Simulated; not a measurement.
# Na2Ge2Ta2, a composed functional: a self-consistent calculation at fixed positions

Program: an electronic-structure code (development build), plane waves with its own PAW datasets. The cell is a known structure type with other elements put in, at an estimated volume. It was generated, and needn't be a real material.

## Input

Lengths are in Å, energies in eV and positions fractional. Keys for the starting density, mixing and convergence are left out.

```yaml
crystal:
  lattice:
    - [4.254088, 0.0, 0.0]
    - [0.0, 4.254088, 0.0]
    - [0.0, 0.0, 7.587684]
  atoms:
    - { symbol: Na, position: [0.25, 0.25, 0.618] }
    - { symbol: Na, position: [0.75, 0.75, 0.382] }
    - { symbol: Ge, position: [0.25, 0.25, 0.217] }
    - { symbol: Ge, position: [0.75, 0.75, 0.783] }
    - { symbol: Ta, position: [0.75, 0.25, 0.0] }
    - { symbol: Ta, position: [0.25, 0.75, 0.0] }
kpoints:
  mp_grid: { grid: [4, 4, 3], shift: [0.0, 0.0, 0.0] }
magnetization:
  spin_polarized: false
scf:
  occupations: { method: fermi_dirac }
  lower_state_search: "off"
hamiltonian:
  pseudopotentials: { kind: paw }
  xc: { exchange: { pbe: 0.4, rpw86: 0.6 }, correlation: lda }
basis:
  ecutwfc: 420
```

## Result

- Free energy: -31826.9675 eV per cell, -5304.4946 eV per atom (its zero depends on the PAW datasets)
- Energy extrapolated to zero smearing: -31826.8849 eV per cell
- Valence electrons: 72
- k-points at the start of the run: 12
- Spin: not polarised

Electrons near each atom are the smooth valence density's integral over a sphere (radii in Å: Na 1.40, Ge 1.40, Ta 1.40). The spheres may overlap, only waves up to 11 Å⁻¹ are summed, and the values aren't ionic charges.

| Atom | Electrons |
|---|---|
| Na 1 | 8.25 |
| Na 2 | 8.25 |
| Ge 3 | 13.23 |
| Ge 4 | 13.23 |
| Ta 5 | 11.13 |
| Ta 6 | 11.13 |

Long-wave Fourier components of the smooth valence density, as its integral over the cell times exp(-iG·r), in electrons:

| h k l | d, Å | Re | Im |
|---|---|---|---|
| 0 0 1 | 7.588 | 16.1 | 0.00 |
| 0 0 2 | 3.794 | -2.49 | 0.00 |
| 0 1 1 | 3.711 | -11.6 | 0.00 |
| 0 1 -1 | 3.711 | 11.6 | 0.00 |
| 1 0 1 | 3.711 | -11.6 | 0.00 |
| 1 0 -1 | 3.711 | 11.6 | 0.00 |
| 1 1 0 | 3.008 | -19.9 | 0.00 |
| 1 -1 0 | 3.008 | 19.9 | 0.00 |
| 0 1 2 | 2.831 | -20.5 | 0.00 |
| 0 1 -2 | 2.831 | 20.5 | 0.00 |
| 1 0 2 | 2.831 | -20.5 | 0.00 |
| 1 0 -2 | 2.831 | 20.5 | 0.00 |
| 1 1 1 | 2.796 | 17.6 | 0.00 |
| 1 1 -1 | 2.796 | 17.6 | 0.00 |

This state isn't known to be the ground state.
